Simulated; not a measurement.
# Zn2, PBE: a self-consistent calculation at fixed positions

Program: an electronic-structure code (development build), plane waves with its own PAW datasets. The system is an isolated atom, molecule or cluster in a periodic box.

## Input

Lengths are in Å, energies in eV and positions fractional. Keys for the starting density, mixing and convergence are left out.

```yaml
crystal:
  lattice:
    - [7.120423, 0.0, 0.0]
    - [0.0, 10.737359, 0.0]
    - [0.0, 0.0, 9.48831]
  atoms:
    - { symbol: Zn, position: [0.400511, 0.087808, 0.535258] }
    - { symbol: Zn, position: [0.287466, 0.338985, 0.409651] }
kpoints:
  mp_grid: { grid: [1, 1, 1], shift: [0.0, 0.0, 0.0] }
magnetization:
  spin_polarized: false
scf:
  occupations: { method: fermi_dirac }
  lower_state_search: "off"
hamiltonian:
  pseudopotentials: { kind: paw }
  xc: pbe
basis:
  ecutwfc: 420
```

## Result

- Free energy: -6635.9447 eV per cell, -3317.9724 eV per atom (its zero depends on the PAW datasets)
- Energy extrapolated to zero smearing: -6635.9447 eV per cell
- Valence electrons: 24
- k-points at the start of the run: 1
- Spin: not polarised

Electrons near each atom are the smooth valence density's integral over a sphere (radii in Å: Zn 1.40). The spheres may overlap, only waves up to 11 Å⁻¹ are summed, and the values aren't ionic charges.

| Atom | Electrons |
|---|---|
| Zn 1 | 10.84 |
| Zn 2 | 10.84 |

Long-wave Fourier components of the smooth valence density, as its integral over the cell times exp(-iG·r), in electrons:

| h k l | d, Å | Re | Im |
|---|---|---|---|
| 0 1 0 | 10.737 | 3.71 | -15.9 |
| 0 0 1 | 9.488 | -20.9 | -3.64 |
| 1 0 0 | 7.120 | -11.6 | -17.3 |
| 0 1 1 | 7.110 | -8.03 | 18.8 |
| 0 1 -1 | 7.110 | -0.47 | 8.32 |
| 1 1 0 | 5.934 | -18.2 | 6.88 |
| 1 -1 0 | 5.934 | 6.05 | -6.49 |
| 1 0 1 | 5.695 | 6.32 | 14.2 |
| 1 0 -1 | 5.695 | 14.7 | 15.4 |
| 0 2 0 | 5.369 | 0.16 | 0.08 |
| 1 1 1 | 5.031 | 20.3 | -3.85 |
| 1 1 -1 | 5.031 | 12.0 | -7.11 |
| 1 -1 1 | 5.031 | -0.52 | 0.39 |
| 1 -1 -1 | 5.031 | -8.26 | 12.7 |

This state isn't known to be the ground state.
